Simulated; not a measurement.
# Pb2Cs2I4Br2, r2SCAN: a self-consistent calculation at fixed positions

Program: an electronic-structure code (development build), plane waves with its own PAW datasets. The cell is a slab in vacuum. It was generated, and needn't be a real material.

## Input

Lengths are in Å, energies in eV and positions fractional. Keys for the starting density, mixing and convergence are left out.

```yaml
crystal:
  lattice:
    - [15.672099, 0.0, 0.0]
    - [0.018542, 5.180207, 0.0]
    - [0.0, 0.0, 20.54458456]
  atoms:
    - { symbol: Pb, position: [0.017714, 0.348936, 0.58604799] }
    - { symbol: Pb, position: [0.534587, 0.390689, 0.57226447] }
    - { symbol: Cs, position: [0.247246, 0.437291, 0.41373433] }
    - { symbol: Cs, position: [0.756854, 0.492541, 0.47784575] }
    - { symbol: I, position: [0.185263, 0.865745, 0.57549843] }
    - { symbol: I, position: [0.638434, 0.871624, 0.57845145] }
    - { symbol: I, position: [0.877801, 0.94456, 0.58626567] }
    - { symbol: I, position: [0.375825, 0.908139, 0.56984538] }
    - { symbol: Br, position: [0.036239, 0.509132, 0.44607467] }
    - { symbol: Br, position: [0.495497, 0.419463, 0.44184515] }
kpoints:
  mp_grid: { grid: [2, 4, 1], shift: [0.0, 0.0, 0.0] }
magnetization:
  spin_polarized: false
scf:
  occupations: { method: fermi_dirac }
  lower_state_search: "off"
hamiltonian:
  pseudopotentials: { kind: paw }
  xc: r2scan
efield:
  axis: 3
  dipole_correction: true
basis:
  ecutwfc: 500
```

## Result

- Free energy: -70919.9246 eV per cell, -7091.9925 eV per atom (its zero depends on the PAW datasets)
- Energy extrapolated to zero smearing: -70919.9192 eV per cell
- Valence electrons: 128
- k-points at the start of the run: 6
- Spin: not polarised

Electrons near each atom are the smooth valence density's integral over a sphere (radii in Å: Pb 1.40, Cs 1.40, I 1.40, Br 1.40). The spheres may overlap, only waves up to 11 Å⁻¹ are summed, and the values aren't ionic charges.

| Atom | Electrons |
|---|---|
| Pb 1 | 11.74 |
| Pb 2 | 11.84 |
| Cs 3 | 6.67 |
| Cs 4 | 6.68 |
| I 5 | 15.06 |
| I 6 | 15.16 |
| I 7 | 15.11 |
| I 8 | 15.09 |
| Br 9 | 6.05 |
| Br 10 | 6.07 |

Long-wave Fourier components of the smooth valence density, as its integral over the cell times exp(-iG·r), in electrons:

| h k l | d, Å | Re | Im |
|---|---|---|---|
| 0 0 1 | 20.545 | -113 | 34.2 |
| 1 0 0 | 15.672 | -3.48 | -3.12 |
| 1 0 1 | 12.460 | -0.07 | 2.64 |
| 1 0 -1 | 12.460 | 8.05 | 2.11 |
| 0 0 2 | 10.272 | 72.1 | -57.5 |
| 1 0 2 | 8.591 | 0.82 | 0.11 |
| 1 0 -2 | 8.591 | -10.9 | -0.97 |
| 2 0 0 | 7.836 | 8.30 | -5.46 |
| 2 0 1 | 7.322 | -6.62 | 10.3 |
| 2 0 -1 | 7.322 | -7.64 | -0.46 |
| 0 0 3 | 6.848 | -20.7 | 63.6 |
| 1 0 3 | 6.275 | 1.20 | -4.74 |
| 1 0 -3 | 6.275 | 10.0 | 0.73 |
| 2 0 2 | 6.230 | 2.98 | -12.0 |

This state isn't known to be the ground state.
